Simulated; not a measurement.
# N4F12H12Ga4, r2SCAN: a self-consistent calculation at fixed positions

Program: an electronic-structure code (development build), plane waves with its own PAW datasets. The cell is a slab in vacuum. It was generated, and needn't be a real material.

## Input

Lengths are in Å, energies in eV and positions fractional. Keys for the starting density, mixing and convergence are left out.

```yaml
crystal:
  lattice:
    - [5.351885, 0.0, 0.0]
    - [-0.315756, -5.61473, 0.0]
    - [0.0, 0.0, 26.03347129]
  atoms:
    - { symbol: "N", position: [0.766532, 0.103723, 0.34744138] }
    - { symbol: "N", position: [0.747001, 0.616771, 0.52657016] }
    - { symbol: "N", position: [0.222132, 0.858628, 0.43625183] }
    - { symbol: "N", position: [0.2048, 0.368517, 0.61499803] }
    - { symbol: F, position: [0.711562, 0.041558, 0.45590724] }
    - { symbol: F, position: [0.691422, 0.550074, 0.63772568] }
    - { symbol: F, position: [0.269107, 0.28626, 0.36919418] }
    - { symbol: F, position: [0.252872, 0.794597, 0.54732158] }
    - { symbol: F, position: [0.497911, 0.708719, 0.35859417] }
    - { symbol: F, position: [0.482663, 0.219745, 0.53897418] }
    - { symbol: F, position: [0.485086, 0.468293, 0.44848089] }
    - { symbol: F, position: [0.465749, 0.975024, 0.62954234] }
    - { symbol: H, position: [0.70133, 0.089867, 0.38236268] }
    - { symbol: H, position: [0.697819, 0.606883, 0.56241457] }
    - { symbol: H, position: [0.279848, 0.001757, 0.4163568] }
    - { symbol: H, position: [0.256547, 0.508816, 0.59476399] }
    - { symbol: H, position: [0.26269, 0.853688, 0.47384578] }
    - { symbol: H, position: [0.242949, 0.367346, 0.65261853] }
    - { symbol: H, position: [0.721353, 0.256381, 0.32650275] }
    - { symbol: H, position: [0.698898, 0.76289, 0.5054736] }
    - { symbol: Ga, position: [0.738749, 0.334567, 0.49210768] }
    - { symbol: Ga, position: [0.721257, 0.837401, 0.67349725] }
    - { symbol: Ga, position: [0.24372, 0.574518, 0.40311887] }
    - { symbol: Ga, position: [0.225141, 0.093452, 0.58318028] }
    - { symbol: H, position: [0.942727, 0.141986, 0.35051566] }
    - { symbol: H, position: [0.911925, 0.660955, 0.53275004] }
    - { symbol: H, position: [0.060068, 0.90509, 0.44348212] }
    - { symbol: H, position: [0.02191, 0.406946, 0.62033583] }
    - { symbol: F, position: [0.000755, 0.676639, 0.35368933] }
    - { symbol: F, position: [0.971346, 0.184994, 0.53490803] }
    - { symbol: F, position: [0.985762, 0.44075, 0.44546992] }
    - { symbol: F, position: [0.967927, 0.933574, 0.62496359] }
kpoints:
  mp_grid: { grid: [4, 3, 1], shift: [0.5, 0.0, 0.0] }
magnetization:
  spin_polarized: false
scf:
  occupations: { method: fermi_dirac }
  lower_state_search: "off"
hamiltonian:
  pseudopotentials: { kind: paw }
  xc: r2scan
efield:
  axis: 3
  dipole_correction: true
  amplitude: 0.169
basis:
  ecutwfc: 500
```

## Result

- Free energy: -26617.1141 eV per cell, -831.7848 eV per atom (its zero depends on the PAW datasets)
- Energy extrapolated to zero smearing: -26616.9568 eV per cell
- Valence electrons: 168
- k-points at the start of the run: 6
- Spin: not polarised

Electrons near each atom are the smooth valence density's integral over a sphere (radii in Å: N 1.02, F 0.96, H 0.66, Ga 1.40). The spheres may overlap, only waves up to 11 Å⁻¹ are summed, and the values aren't ionic charges.

| Atom | Electrons |
|---|---|
| N 1 | 5.34 |
| N 2 | 5.78 |
| N 3 | 5.77 |
| N 4 | 5.74 |
| F 5 | 6.74 |
| F 6 | 6.73 |
| F 7 | 6.72 |
| F 8 | 6.73 |
| F 9 | 6.61 |
| F 10 | 6.80 |
| F 11 | 6.80 |
| F 12 | 6.77 |
| H 13 | 1.02 |
| H 14 | 1.05 |
| H 15 | 0.99 |
| H 16 | 1.02 |
| H 17 | 0.98 |
| H 18 | 0.98 |
| H 19 | 0.86 |
| H 20 | 0.90 |
| Ga 21 | 13.39 |
| Ga 22 | 12.33 |
| Ga 23 | 13.53 |
| Ga 24 | 13.37 |
| H 25 | 1.07 |
| H 26 | 1.19 |
| H 27 | 1.13 |
| H 28 | 0.95 |
| F 29 | 6.62 |
| F 30 | 6.80 |
| F 31 | 6.82 |
| F 32 | 6.79 |

Long-wave Fourier components of the smooth valence density, as its integral over the cell times exp(-iG·r), in electrons:

| h k l | d, Å | Re | Im |
|---|---|---|---|
| 0 0 1 | 26.034 | -134 | 5.15 |
| 0 0 2 | 13.017 | 56.6 | -4.02 |
| 0 0 3 | 8.678 | 12.1 | -1.82 |
| 0 0 4 | 6.508 | -35.5 | 5.36 |
| 0 1 0 | 5.615 | -0.73 | -0.25 |
| 0 1 1 | 5.489 | 0.49 | 25.8 |
| 0 1 -1 | 5.489 | 6.07 | -11.8 |
| 1 0 0 | 5.343 | -1.44 | 0.04 |
| 1 0 1 | 5.234 | -10.0 | 0.75 |
| 1 0 -1 | 5.234 | 11.0 | 5.36 |
| 0 0 5 | 5.207 | 17.2 | -2.95 |
| 0 1 2 | 5.156 | -9.16 | -47.6 |
| 0 1 -2 | 5.156 | -6.34 | 7.43 |
| 1 0 2 | 4.943 | 10.5 | -4.28 |

This state isn't known to be the ground state.
